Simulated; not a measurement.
# NaFeSe2Hg8, a composed functional: a self-consistent calculation at fixed positions

Program: an electronic-structure code (development build), plane waves with its own PAW datasets. The cell is a slab in vacuum. It was generated, and needn't be a real material.

## Input

Lengths are in Å, energies in eV and positions fractional. Keys for the starting density, mixing and convergence are left out.

```yaml
crystal:
  lattice:
    - [9.304227, 0.0, 0.0]
    - [0.224997, 6.399316, 0.0]
    - [0.0, 0.0, 14.823328]
  atoms:
    - { symbol: Na, position: [0.498198, 0.058068, 0.047549] }
    - { symbol: Fe, position: [0.997845, 0.042576, 0.049616] }
    - { symbol: Se, position: [0.777141, 0.54737, 0.19414] }
    - { symbol: Se, position: [0.244607, 0.930419, 0.298571] }
    - { symbol: Hg, position: [0.958166, 0.37185, 0.141298] }
    - { symbol: Hg, position: [0.053017, 0.101681, 0.347674] }
    - { symbol: Hg, position: [0.57522, 0.454725, 0.157125] }
    - { symbol: Hg, position: [0.433788, 0.068492, 0.326976] }
    - { symbol: Hg, position: [0.799425, 0.87073, 0.148057] }
    - { symbol: Hg, position: [0.222044, 0.901658, 0.154244] }
    - { symbol: Hg, position: [0.227784, 0.613061, 0.341783] }
    - { symbol: Hg, position: [0.809758, 0.575279, 0.32987] }
kpoints:
  mp_grid: { grid: [2, 3, 1], shift: [0.0, 0.0, 0.0] }
magnetization:
  spin_polarized: false
scf:
  occupations: { method: fermi_dirac }
  lower_state_search: "off"
hamiltonian:
  pseudopotentials: { kind: paw }
  xc: { exchange: { b88: 0.37, pbe: 0.63 }, correlation: vwn5 }
basis:
  ecutwfc: 420
```

## Result

- Free energy: -128407.5905 eV per cell, -10700.6325 eV per atom (its zero depends on the PAW datasets)
- Energy extrapolated to zero smearing: -128407.3556 eV per cell
- Valence electrons: 217
- k-points at the start of the run: 4
- Spin: not polarised

Electrons near each atom are the smooth valence density's integral over a sphere (radii in Å: Na 1.40, Fe 1.40, Se 1.40, Hg 1.40). The spheres may overlap, only waves up to 11 Å⁻¹ are summed, and the values aren't ionic charges.

| Atom | Electrons |
|---|---|
| Na 1 | 8.16 |
| Fe 2 | 15.24 |
| Se 3 | 17.27 |
| Se 4 | 17.05 |
| Hg 5 | 18.92 |
| Hg 6 | 18.78 |
| Hg 7 | 18.98 |
| Hg 8 | 18.98 |
| Hg 9 | 18.86 |
| Hg 10 | 18.88 |
| Hg 11 | 18.85 |
| Hg 12 | 18.97 |

Long-wave Fourier components of the smooth valence density, as its integral over the cell times exp(-iG·r), in electrons:

| h k l | d, Å | Re | Im |
|---|---|---|---|
| 0 0 1 | 14.823 | 29.4 | -167 |
| 1 0 0 | 9.299 | 30.7 | -2.16 |
| 1 0 1 | 7.877 | 5.30 | 6.30 |
| 1 0 -1 | 7.877 | 10.0 | 45.7 |
| 0 0 2 | 7.412 | -60.8 | -19.7 |
| 0 1 0 | 6.399 | 19.3 | 10.4 |
| 0 1 1 | 5.875 | 23.1 | -9.56 |
| 0 1 -1 | 5.875 | -4.12 | 0.17 |
| 1 0 2 | 5.796 | 44.1 | -2.66 |
| 1 0 -2 | 5.796 | -39.7 | 7.97 |
| 1 1 0 | 5.360 | 8.02 | -51.2 |
| 1 -1 0 | 5.187 | 2.39 | -49.0 |
| 1 1 1 | 5.041 | -32.4 | -7.24 |
| 1 1 -1 | 5.041 | 55.5 | -2.20 |

This state isn't known to be the ground state.
